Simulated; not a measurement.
# Ba2S4, a composed functional: a self-consistent calculation at fixed positions

Program: an electronic-structure code (development build), plane waves with its own PAW datasets. The cell is strained, with displaced atoms. It was generated, and needn't be a real material.

## Input

Lengths are in Å, energies in eV and positions fractional. Keys for the starting density, mixing and convergence are left out.

```yaml
crystal:
  lattice:
    - [-0.096312, 4.59129, 0.030021]
    - [4.602738, -2.390198, -0.016295]
    - [-0.414637, 2.25314, -7.550266]
  atoms:
    - { symbol: Ba, position: [0.160845, 0.792634, 0.752332] }
    - { symbol: Ba, position: [0.890506, 0.267971, 0.248154] }
    - { symbol: S, position: [0.502326, 0.290074, 0.983253] }
    - { symbol: S, position: [0.204709, 0.194136, 0.527894] }
    - { symbol: S, position: [0.482744, 0.687321, 0.020897] }
    - { symbol: S, position: [0.81019, 0.811938, 0.473077] }
kpoints:
  mp_grid: { grid: [5, 4, 3], shift: [0.0, 0.0, 0.5] }
magnetization:
  spin_polarized: false
scf:
  occupations: { method: gaussian, width: 0.0353 }
  lower_state_search: "off"
hamiltonian:
  pseudopotentials: { kind: paw }
  xc: { exchange: rpw86, correlation: lda }
basis:
  ecutwfc: 420
```

## Result

- Free energy: -15879.5692 eV per cell, -2646.5949 eV per atom (its zero depends on the PAW datasets)
- Energy extrapolated to zero smearing: -15879.5692 eV per cell
- Valence electrons: 44
- k-points at the start of the run: 31
- Spin: not polarised

Electrons near each atom are the smooth valence density's integral over a sphere (radii in Å: Ba 1.40, S 1.32). The spheres may overlap, only waves up to 11 Å⁻¹ are summed, and the values aren't ionic charges.

| Atom | Electrons |
|---|---|
| Ba 1 | 7.44 |
| Ba 2 | 7.44 |
| S 3 | 5.57 |
| S 4 | 5.61 |
| S 5 | 5.56 |
| S 6 | 5.60 |

Long-wave Fourier components of the smooth valence density, as its integral over the cell times exp(-iG·r), in electrons:

| h k l | d, Å | Re | Im |
|---|---|---|---|
| 0 0 1 | 7.565 | 0.28 | -0.11 |
| 0 1 0 | 4.546 | 1.29 | -0.43 |
| 1 -1 1 | 4.029 | 2.76 | 0.34 |
| 1 -1 0 | 4.007 | 2.35 | -0.47 |
| 0 1 -1 | 3.983 | 2.95 | -2.16 |
| 1 0 0 | 3.925 | 1.63 | -1.57 |
| 1 0 1 | 3.861 | -0.95 | -1.44 |
| 0 1 1 | 3.816 | -12.6 | 1.82 |
| 0 0 2 | 3.782 | 4.07 | -0.20 |
| 1 -1 2 | 3.229 | 14.0 | -0.21 |
| 1 0 -1 | 3.199 | -14.3 | 0.67 |
| 1 -1 -1 | 3.196 | -10.6 | -0.02 |
| 1 0 2 | 3.098 | -10.3 | 0.64 |
| 0 1 -2 | 2.980 | 0.32 | -0.26 |

This state isn't known to be the ground state.
